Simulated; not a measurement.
# NbSe6Rb2, PBE: a self-consistent calculation at fixed positions

Program: an electronic-structure code (development build), plane waves with its own PAW datasets. The cell is a known structure type with other elements put in, at an estimated volume. It was generated, and needn't be a real material.

## Input

Lengths are in Å, energies in eV and positions fractional. Keys for the starting density, mixing and convergence are left out.

```yaml
crystal:
  lattice:
    - [3.551899, 6.152065, 0.0]
    - [-3.551899, 6.152065, 0.0]
    - [0.0, 0.0, 5.61737]
  atoms:
    - { symbol: Nb, position: [0.0, 0.0, 0.0] }
    - { symbol: Se, position: [0.156, 0.688, 0.202] }
    - { symbol: Se, position: [0.156, 0.156, 0.202] }
    - { symbol: Se, position: [0.688, 0.156, 0.202] }
    - { symbol: Se, position: [0.844, 0.312, 0.798] }
    - { symbol: Se, position: [0.312, 0.844, 0.798] }
    - { symbol: Se, position: [0.844, 0.844, 0.798] }
    - { symbol: Rb, position: [0.33333, 0.33334, 0.669] }
    - { symbol: Rb, position: [0.66667, 0.66666, 0.331] }
kpoints:
  mp_grid: { grid: [3, 3, 3], shift: [0.0, 0.0, 0.0] }
magnetization:
  spin_polarized: false
scf:
  occupations: { method: fermi_dirac }
  lower_state_search: "off"
hamiltonian:
  pseudopotentials: { kind: paw }
  xc: pbe
basis:
  ecutwfc: 420
```

## Result

- Free energy: -43899.7379 eV per cell, -4877.7487 eV per atom (its zero depends on the PAW datasets)
- Energy extrapolated to zero smearing: -43899.5891 eV per cell
- Valence electrons: 127
- k-points at the start of the run: 7
- Spin: not polarised

Electrons near each atom are the smooth valence density's integral over a sphere (radii in Å: Nb 1.40, Se 1.40, Rb 1.40). The spheres may overlap, only waves up to 11 Å⁻¹ are summed, and the values aren't ionic charges.

| Atom | Electrons |
|---|---|
| Nb 1 | 12.80 |
| Se 2 | 15.16 |
| Se 3 | 15.16 |
| Se 4 | 15.16 |
| Se 5 | 15.16 |
| Se 6 | 15.16 |
| Se 7 | 15.16 |
| Rb 8 | 7.49 |
| Rb 9 | 7.49 |

Long-wave Fourier components of the smooth valence density, as its integral over the cell times exp(-iG·r), in electrons:

| h k l | d, Å | Re | Im |
|---|---|---|---|
| 1 1 0 | 6.152 | 24.9 | 0.00 |
| 0 1 0 | 6.152 | 24.9 | 0.00 |
| 1 0 0 | 6.152 | 24.9 | 0.00 |
| 0 0 1 | 5.617 | 28.9 | 0.00 |
| 1 1 1 | 4.148 | 26.9 | 0.00 |
| 1 1 -1 | 4.148 | 7.91 | 0.00 |
| 0 1 1 | 4.148 | 7.91 | 0.00 |
| 0 1 -1 | 4.148 | 26.9 | 0.00 |
| 1 0 1 | 4.148 | 7.91 | 0.00 |
| 1 0 -1 | 4.148 | 26.9 | 0.00 |
| 1 2 0 | 3.552 | -4.85 | 0.00 |
| 2 1 0 | 3.552 | -4.85 | 0.00 |
| 1 -1 0 | 3.552 | -4.85 | 0.00 |
| 2 2 0 | 3.076 | -29.7 | 0.00 |

This state isn't known to be the ground state.
